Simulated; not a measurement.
# Rb2Al2F7, PBE: a self-consistent calculation at fixed positions

Program: an electronic-structure code (development build), plane waves with its own PAW datasets. The cell is a crystal's, with a point defect. It was generated, and needn't be a real material.

## Input

Lengths are in Å, energies in eV and positions fractional. Keys for the starting density, mixing and convergence are left out.

```yaml
crystal:
  lattice:
    - [5.097957, 0.003809, -0.001796]
    - [0.003809, 5.106338, 0.01728]
    - [-0.002203, 0.021188, 6.254231]
  atoms:
    - { symbol: Rb, position: [0.996582, 0.5006, 0.499708] }
    - { symbol: Rb, position: [0.501658, 0.997063, 0.50475] }
    - { symbol: Al, position: [0.99699, 0.003495, 0.998373] }
    - { symbol: Al, position: [0.497753, 0.499748, 0.999758] }
    - { symbol: F, position: [0.288948, 0.220222, 0.002522] }
    - { symbol: F, position: [0.782467, 0.283714, 7.0e-06] }
    - { symbol: F, position: [0.715987, 0.79468, 0.997992] }
    - { symbol: F, position: [0.995373, 0.000716, 0.280919] }
    - { symbol: F, position: [0.503537, 0.50236, 0.720168] }
    - { symbol: F, position: [0.995105, 0.997795, 0.730112] }
    - { symbol: F, position: [0.500018, 0.504339, 0.276647] }
kpoints:
  mp_grid: { grid: [4, 4, 3], shift: [0.5, 0.0, 0.0] }
magnetization:
  spin_polarized: false
scf:
  occupations: { method: methfessel_paxton, width: 0.0242 }
  lower_state_search: "off"
hamiltonian:
  pseudopotentials: { kind: paw }
  xc: pbe
basis:
  ecutwfc: 420
```

## Result

- Free energy: -13281.7475 eV per cell, -1207.4316 eV per atom (its zero depends on the PAW datasets)
- Energy extrapolated to zero smearing: -13281.7475 eV per cell
- Valence electrons: 73
- k-points at the start of the run: 24
- Spin: not polarised

Electrons near each atom are the smooth valence density's integral over a sphere (radii in Å: Rb 1.40, Al 1.40, F 0.96). The spheres may overlap, only waves up to 11 Å⁻¹ are summed, and the values aren't ionic charges.

| Atom | Electrons |
|---|---|
| Rb 1 | 7.47 |
| Rb 2 | 7.47 |
| Al 3 | 4.70 |
| Al 4 | 4.45 |
| F 5 | 6.81 |
| F 6 | 6.83 |
| F 7 | 6.81 |
| F 8 | 6.77 |
| F 9 | 6.77 |
| F 10 | 6.80 |
| F 11 | 6.78 |

Long-wave Fourier components of the smooth valence density, as its integral over the cell times exp(-iG·r), in electrons:

| h k l | d, Å | Re | Im |
|---|---|---|---|
| 0 0 1 | 6.254 | 4.90 | 0.24 |
| 0 1 0 | 5.106 | 1.63 | -5.93 |
| 1 0 0 | 5.098 | -1.63 | 7.06 |
| 0 1 1 | 3.969 | 1.55 | -5.96 |
| 1 0 -1 | 3.953 | -0.99 | 5.78 |
| 1 0 1 | 3.950 | -1.62 | 5.63 |
| 0 1 -1 | 3.942 | 1.97 | -6.49 |
| 1 1 0 | 3.610 | 8.90 | -1.72 |
| 1 -1 0 | 3.605 | 19.8 | 0.78 |
| 1 1 1 | 3.133 | -0.11 | -1.46 |
| 1 -1 -1 | 3.131 | 10.1 | 0.31 |
| 0 0 2 | 3.127 | 5.24 | 0.27 |
| 1 1 -1 | 3.121 | -0.03 | -1.34 |
| 1 -1 1 | 3.116 | 10.4 | 0.13 |

This state isn't known to be the ground state.
